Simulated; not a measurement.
# Cd2Sc2, a composed functional: a self-consistent calculation at fixed positions

Program: an electronic-structure code (development build), plane waves with its own PAW datasets. The cell is a known structure type with other elements put in, then strained and with its atoms displaced. It was generated, and needn't be a real material.

## Input

Lengths are in Å, energies in eV and positions fractional. Keys for the starting density, mixing and convergence are left out.

```yaml
crystal:
  lattice:
    - [0.062131, 3.840258, 3.964417]
    - [3.545582, 0.18666, 3.839888]
    - [3.589113, 3.75926, 0.143129]
  atoms:
    - { symbol: Cd, position: [0.49617, 0.515881, 0.492934] }
    - { symbol: Cd, position: [0.72367, 0.7586, 0.748723] }
    - { symbol: Sc, position: [0.030353, 0.016521, 0.993141] }
    - { symbol: Sc, position: [0.226853, 0.23712, 0.265733] }
kpoints:
  mp_grid: { grid: [3, 3, 3], shift: [0, 0, 0] }
magnetization:
  spin_polarized: false
scf:
  occupations: { method: fermi_dirac }
hamiltonian:
  pseudopotentials: { kind: paw }
  xc:
    exchange: pbe
    correlation: pbe
    exx: { coeff: 0.274, omega: 0.213 }
basis:
  ecutwfc: 420
```

## Result

The hybrid ran on the mesh above. Its free energy and density were then corrected to a 4×5×4 mesh, by adding the change that a PBE run showed between the two meshes.

- Free energy: -20788.5300 eV per cell, -5197.1325 eV per atom (its zero depends on the PAW datasets)
- Valence electrons: 62
- k-points at the start of the run: 14
- Spin: not polarised

Electrons near each atom are the smooth valence density's integral over a sphere (radii in Å: Cd 1.40, Sc 1.40). The spheres may overlap, only waves up to 11 Å⁻¹ are summed, and the values aren't ionic charges.

| Atom | Electrons |
|---|---|
| Cd 1 | 18.71 |
| Cd 2 | 18.72 |
| Sc 3 | 9.32 |
| Sc 4 | 9.31 |

Long-wave Fourier components of the smooth valence density, as its integral over the cell times exp(-iG·r), in electrons:

| h k l | d, Å | Re | Im |
|---|---|---|---|
| 1 1 1 | 4.400 | -7.69 | -9.82 |
| 1 0 0 | 4.299 | -9.93 | 6.20 |
| 0 0 1 | 4.192 | -9.18 | 7.95 |
| 0 1 0 | 4.122 | -6.69 | 9.02 |
| 1 1 0 | 3.823 | -0.08 | -6.77 |
| 1 0 1 | 3.698 | 0.12 | -3.01 |
| 0 1 1 | 3.535 | -0.02 | -0.44 |
| 2 1 1 | 2.758 | 35.5 | 2.56 |
| 1 2 1 | 2.600 | 34.3 | -1.56 |
| 1 1 2 | 2.593 | 34.6 | 0.73 |
| 1 0 -1 | 2.591 | 34.5 | 1.70 |
| 0 1 -1 | 2.569 | 34.3 | -2.28 |
| 1 -1 0 | 2.519 | 33.7 | 3.88 |
| 2 2 1 | 2.336 | -7.50 | 4.68 |

This state isn't known to be the ground state.
